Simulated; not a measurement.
# Ba2Au4F4, PBE: a self-consistent calculation at fixed positions

Program: an electronic-structure code (development build), plane waves with its own PAW datasets. The cell is a known structure type with other elements put in, then strained and with its atoms displaced. It was generated, and needn't be a real material.

## Input

Lengths are in Å, energies in eV and positions fractional. Keys for the starting density, mixing and convergence are left out.

```yaml
crystal:
  lattice:
    - [0.003264, 5.990105, -0.008327]
    - [5.988335, 0.003264, -0.000543]
    - [2.996343, 3.005017, -5.989427]
  atoms:
    - { symbol: Ba, position: [0.369939, 0.612647, 0.769725] }
    - { symbol: Ba, position: [0.623143, 0.386841, 0.255718] }
    - { symbol: Au, position: [0.018143, 0.499879, 0.495782] }
    - { symbol: Au, position: [0.490363, 0.970548, 0.020653] }
    - { symbol: Au, position: [0.978464, 0.027459, 0.516691] }
    - { symbol: Au, position: [0.988723, 0.004709, 0.998548] }
    - { symbol: F, position: [0.115098, 0.378369, 0.249018] }
    - { symbol: F, position: [0.35442, 0.148098, 0.729067] }
    - { symbol: F, position: [0.853204, 0.604853, 0.773516] }
    - { symbol: F, position: [0.620338, 0.891859, 0.256918] }
kpoints:
  mp_grid: { grid: [4, 4, 3], shift: [0.5, 0.5, 0.5] }
magnetization:
  spin_polarized: false
scf:
  occupations: { method: fermi_dirac }
  lower_state_search: "off"
hamiltonian:
  pseudopotentials: { kind: paw }
  xc: pbe
basis:
  ecutwfc: 420
```

## Result

- Free energy: -67728.9851 eV per cell, -6772.8985 eV per atom (its zero depends on the PAW datasets)
- Energy extrapolated to zero smearing: -67728.9242 eV per cell
- Valence electrons: 124
- k-points at the start of the run: 24
- Spin: not polarised

Electrons near each atom are the smooth valence density's integral over a sphere (radii in Å: Ba 1.40, Au 1.40, F 0.96). The spheres may overlap, only waves up to 11 Å⁻¹ are summed, and the values aren't ionic charges.

| Atom | Electrons |
|---|---|
| Ba 1 | 7.29 |
| Ba 2 | 7.30 |
| Au 3 | 17.81 |
| Au 4 | 17.81 |
| Au 5 | 17.81 |
| Au 6 | 17.80 |
| F 7 | 6.74 |
| F 8 | 6.67 |
| F 9 | 6.66 |
| F 10 | 6.72 |

Long-wave Fourier components of the smooth valence density, as its integral over the cell times exp(-iG·r), in electrons:

| h k l | d, Å | Re | Im |
|---|---|---|---|
| 0 0 1 | 5.985 | 0.46 | -0.79 |
| 1 0 1 | 5.363 | -21.9 | 3.80 |
| 0 1 1 | 5.356 | 23.2 | 5.68 |
| 0 1 0 | 5.355 | 20.9 | -1.90 |
| 1 0 0 | 5.351 | 22.9 | 0.49 |
| 1 1 1 | 4.237 | 1.52 | -0.31 |
| 1 -1 0 | 4.233 | 0.51 | 9.59 |
| 1 1 2 | 3.462 | 13.9 | 0.27 |
| 1 -1 1 | 3.459 | 14.5 | 3.96 |
| 1 1 0 | 3.455 | -13.9 | -2.65 |
| 1 -1 -1 | 3.453 | -13.5 | -8.33 |
| 1 0 2 | 3.325 | 28.5 | 2.38 |
| 0 1 2 | 3.321 | 28.0 | -7.67 |
| 0 1 -1 | 3.320 | 27.5 | 6.79 |

This state isn't known to be the ground state.
